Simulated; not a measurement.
# O4Pd4, PBE: a self-consistent calculation at fixed positions

Program: an electronic-structure code (development build), plane waves with its own PAW datasets. The cell is strained, with displaced atoms. It was generated, and needn't be a real material.

## Input

Lengths are in Å, energies in eV and positions fractional. Keys for the starting density, mixing and convergence are left out.

```yaml
crystal:
  lattice:
    - [5.991756, -0.012269, 0.00279]
    - [-0.006134, 3.004208, 0.005003]
    - [0.002453, 0.008797, 5.274192]
  atoms:
    - { symbol: O, position: [0.002976, 0.009381, 0.244045] }
    - { symbol: O, position: [0.493941, 0.995043, 0.266043] }
    - { symbol: O, position: [0.006571, 0.026563, 0.737515] }
    - { symbol: O, position: [0.491653, 0.004419, 0.743706] }
    - { symbol: Pd, position: [0.236848, 0.039985, 0.986246] }
    - { symbol: Pd, position: [0.741826, 0.995654, 0.979403] }
    - { symbol: Pd, position: [0.996125, 0.538828, 0.498391] }
    - { symbol: Pd, position: [0.511183, 0.444508, 0.499514] }
kpoints:
  mp_grid: { grid: [3, 6, 4], shift: [0.0, 0.0, 0.0] }
magnetization:
  spin_polarized: false
scf:
  occupations: { method: fermi_dirac }
  lower_state_search: "off"
hamiltonian:
  pseudopotentials: { kind: paw }
  xc: pbe
basis:
  ecutwfc: 420
```

## Result

- Free energy: -30153.5269 eV per cell, -3769.1909 eV per atom (its zero depends on the PAW datasets)
- Energy extrapolated to zero smearing: -30153.4948 eV per cell
- Valence electrons: 96
- k-points at the start of the run: 38
- Spin: not polarised

Electrons near each atom are the smooth valence density's integral over a sphere (radii in Å: O 0.95, Pd 1.40). The spheres may overlap, only waves up to 11 Å⁻¹ are summed, and the values aren't ionic charges.

| Atom | Electrons |
|---|---|
| O 1 | 5.72 |
| O 2 | 5.73 |
| O 3 | 5.79 |
| O 4 | 5.80 |
| Pd 5 | 17.78 |
| Pd 6 | 17.56 |
| Pd 7 | 17.79 |
| Pd 8 | 18.04 |

Long-wave Fourier components of the smooth valence density, as the integral over the cell of the density times exp(-iG·r), in electrons:

| h k l | d, Å | Re | Im |
|---|---|---|---|
| 1 0 0 | 5.992 | 0.54 | 0.71 |
| 0 0 1 | 5.274 | -1.15 | 3.08 |
| 1 0 1 | 3.961 | 0.49 | -1.41 |
| 1 0 -1 | 3.957 | 1.29 | -1.15 |
| 0 1 0 | 3.004 | 17.8 | -4.67 |
| 2 0 0 | 2.996 | 17.1 | -3.88 |
| 1 -1 0 | 2.690 | 2.57 | -6.21 |
| 1 1 0 | 2.681 | -2.81 | 3.79 |
| 0 0 2 | 2.637 | 25.3 | 4.31 |
| 0 1 1 | 2.614 | 39.8 | 1.06 |
| 0 1 -1 | 2.607 | 38.0 | -3.40 |
| 2 0 1 | 2.606 | -40.9 | -4.21 |
| 2 0 -1 | 2.604 | -41.5 | 0.51 |
| 1 0 2 | 2.414 | -0.52 | 0.12 |

This state isn't known to be the ground state.
